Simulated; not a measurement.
# K, r2SCAN: a self-consistent calculation at fixed positions

Program: an electronic-structure code (development build), plane waves with its own PAW datasets. The cell is a known structure type with other elements put in, at an estimated volume. It was generated, and needn't be a real material.

## Input

Lengths are in Å, energies in eV and positions fractional. Keys for the starting density, mixing and convergence are left out.

```yaml
crystal:
  lattice:
    - [-2.287828, 2.287828, 1.883684]
    - [2.287828, -2.287828, 1.883684]
    - [2.287828, 2.287828, -1.883684]
  atoms:
    - { symbol: K, position: [0.0, 0.0, 0.0] }
kpoints:
  mp_grid: { grid: [6, 6, 6], shift: [0.5, 0.5, 0.5] }
magnetization:
  spin_polarized: false
scf:
  occupations: { method: fermi_dirac, width: 0.0346 }
  lower_state_search: "off"
hamiltonian:
  pseudopotentials: { kind: paw }
  xc: r2scan
basis:
  ecutwfc: 500
```

## Result

- Free energy: -1541.9536 eV per cell, -1541.9536 eV per atom (its zero depends on the PAW datasets)
- Energy extrapolated to zero smearing: -1541.9516 eV per cell
- Valence electrons: 9
- k-points at the start of the run: 28
- Spin: not polarised

Electrons near each atom are the smooth valence density's integral over a sphere (radii in Å: K 1.40). The spheres may overlap, only waves up to 11 Å⁻¹ are summed, and the values aren't ionic charges.

| Atom | Electrons |
|---|---|
| K 1 | 7.87 |

Long-wave Fourier components of the smooth valence density, as its integral over the cell times exp(-iG·r), in electrons:

| h k l | d, Å | Re | Im |
|---|---|---|---|
| 0 0 1 | 3.236 | 5.29 | 0.00 |
| 1 -1 0 | 3.236 | 5.29 | 0.00 |
| 0 1 0 | 2.908 | 4.88 | 0.00 |
| 0 1 -1 | 2.908 | 4.88 | 0.00 |
| 1 0 0 | 2.908 | 4.88 | 0.00 |
| 1 0 -1 | 2.908 | 4.88 | 0.00 |
| 1 -1 1 | 2.288 | 3.71 | 0.00 |
| 1 -1 -1 | 2.288 | 3.71 | 0.00 |
| 1 1 -1 | 1.884 | 2.61 | 0.00 |
| 0 1 1 | 1.798 | 2.35 | 0.00 |
| 0 1 -2 | 1.798 | 2.35 | 0.00 |
| 1 0 1 | 1.798 | 2.35 | 0.00 |
| 1 0 -2 | 1.798 | 2.35 | 0.00 |
| 1 -2 0 | 1.798 | 2.35 | 0.00 |

This state isn't known to be the ground state.
